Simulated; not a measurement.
# Ge2Cu2Sr, a composed functional: a self-consistent calculation at fixed positions

Program: an electronic-structure code (development build), plane waves with its own PAW datasets. The cell is a known structure type with other elements put in, at an estimated volume. It was generated, and needn't be a real material.

## Input

Lengths are in Å, energies in eV and positions fractional. Keys for the starting density, mixing and convergence are left out.

```yaml
crystal:
  lattice:
    - [0.0, 4.206785, 0.0]
    - [4.206785, 0.0, 0.0]
    - [2.103393, 2.103393, -5.128497]
  atoms:
    - { symbol: Ge, position: [0.386, 0.386, 0.228] }
    - { symbol: Ge, position: [0.614, 0.614, 0.772] }
    - { symbol: Cu, position: [0.75, 0.25, 0.5] }
    - { symbol: Cu, position: [0.25, 0.75, 0.5] }
    - { symbol: Sr, position: [0.0, 0.0, 0.0] }
kpoints:
  mp_grid: { grid: [5, 5, 4], shift: [0.0, 0.0, 0.0] }
magnetization:
  spin_polarized: false
scf:
  occupations: { method: fermi_dirac, width: 0.0674 }
  lower_state_search: "off"
hamiltonian:
  pseudopotentials: { kind: paw }
  xc: { exchange: r2scan, correlation: pbesol }
basis:
  ecutwfc: 500
```

## Result

- Free energy: -25452.0768 eV per cell, -5090.4154 eV per atom (its zero depends on the PAW datasets)
- Energy extrapolated to zero smearing: -25452.0651 eV per cell
- Valence electrons: 76
- k-points at the start of the run: 33
- Spin: not polarised

Electrons near each atom are the smooth valence density's integral over a sphere (radii in Å: Ge 1.40, Cu 1.40, Sr 1.40). The spheres may overlap, only waves up to 11 Å⁻¹ are summed, and the values aren't ionic charges.

| Atom | Electrons |
|---|---|
| Ge 1 | 13.33 |
| Ge 2 | 13.33 |
| Cu 3 | 18.67 |
| Cu 4 | 18.67 |
| Sr 5 | 8.09 |

Long-wave Fourier components of the smooth valence density, as its integral over the cell times exp(-iG·r), in electrons:

| h k l | d, Å | Re | Im |
|---|---|---|---|
| 0 0 1 | 5.128 | -23.7 | 0.00 |
| 0 1 0 | 3.892 | -10.7 | 0.00 |
| 1 0 0 | 3.892 | -10.7 | 0.00 |
| 0 1 1 | 3.892 | -10.7 | 0.00 |
| 1 0 1 | 3.892 | -10.7 | 0.00 |
| 1 1 1 | 2.975 | -5.24 | 0.00 |
| 1 -1 0 | 2.975 | -5.25 | 0.00 |
| 0 1 2 | 2.653 | 13.8 | 0.00 |
| 1 0 2 | 2.653 | 13.8 | 0.00 |
| 0 1 -1 | 2.653 | 13.8 | 0.00 |
| 1 0 -1 | 2.653 | 13.8 | 0.00 |
| 1 1 2 | 2.573 | 33.2 | 0.00 |
| 1 1 0 | 2.573 | 33.2 | 0.00 |
| 1 -1 1 | 2.573 | 33.2 | 0.00 |

This state isn't known to be the ground state.
